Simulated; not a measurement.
# Nd2Ag3In2, PBE: a self-consistent calculation at fixed positions

Program: an electronic-structure code (development build), plane waves with its own PAW datasets. The cell is a crystal's, with a point defect. It was generated, and needn't be a real material.

## Input

Lengths are in Å, energies in eV and positions fractional. Keys for the starting density, mixing and convergence are left out.

```yaml
crystal:
  lattice:
    - [-3.565372, 0.00388, 3.551589]
    - [3.574706, -0.005073, 3.560924]
    - [-0.008953, 7.126342, -0.001192]
  atoms:
    - { symbol: Nd, position: [0.003272, 0.016064, 0.504147] }
    - { symbol: Nd, position: [0.525631, 0.495646, 0.999243] }
    - { symbol: Ag, position: [0.006287, 0.491083, 0.255042] }
    - { symbol: Ag, position: [0.497253, 0.005859, 0.745176] }
    - { symbol: Ag, position: [0.003107, 0.498971, 0.75425] }
    - { symbol: In, position: [0.994875, 0.002703, 0.009346] }
    - { symbol: In, position: [0.497384, 0.49446, 0.49983] }
kpoints:
  mp_grid: { grid: [4, 4, 3], shift: [0.0, 0.5, 0.0] }
magnetization:
  spin_polarized: false
scf:
  occupations: { method: fermi_dirac }
  lower_state_search: "off"
hamiltonian:
  pseudopotentials: { kind: paw }
  xc: pbe
basis:
  ecutwfc: 420
```

## Result

- Free energy: -48627.9943 eV per cell, -6946.8563 eV per atom (its zero depends on the PAW datasets)
- Energy extrapolated to zero smearing: -48627.3213 eV per cell
- Valence electrons: 111
- k-points at the start of the run: 24
- Spin: not polarised

Electrons near each atom are the smooth valence density's integral over a sphere (radii in Å: Nd 1.40, Ag 1.40, In 1.40). The spheres may overlap, only waves up to 11 Å⁻¹ are summed, and the values aren't ionic charges.

| Atom | Electrons |
|---|---|
| Nd 1 | 11.50 |
| Nd 2 | 11.50 |
| Ag 3 | 18.10 |
| Ag 4 | 18.10 |
| Ag 5 | 18.09 |
| In 6 | 11.41 |
| In 7 | 11.42 |

Long-wave Fourier components of the smooth valence density, as its integral over the cell times exp(-iG·r), in electrons:

| h k l | d, Å | Re | Im |
|---|---|---|---|
| 0 0 1 | 7.126 | -0.64 | 17.2 |
| 0 1 0 | 5.046 | -16.3 | -3.50 |
| 1 0 0 | 5.032 | 16.4 | 0.38 |
| 0 1 -1 | 4.122 | 0.91 | -13.8 |
| 0 1 1 | 4.114 | 0.56 | 15.6 |
| 1 0 1 | 4.114 | 1.56 | -13.3 |
| 1 0 -1 | 4.108 | 1.62 | 17.6 |
| 1 -1 0 | 3.570 | -9.32 | 0.37 |
| 0 0 2 | 3.563 | -9.25 | -0.54 |
| 1 1 0 | 3.556 | -9.38 | -1.22 |
| 1 -1 1 | 3.195 | 1.99 | -14.8 |
| 1 -1 -1 | 3.189 | -1.31 | 12.1 |
| 1 1 -1 | 3.183 | 1.06 | 13.0 |
| 1 1 1 | 3.182 | -0.15 | -13.7 |

This state isn't known to be the ground state.
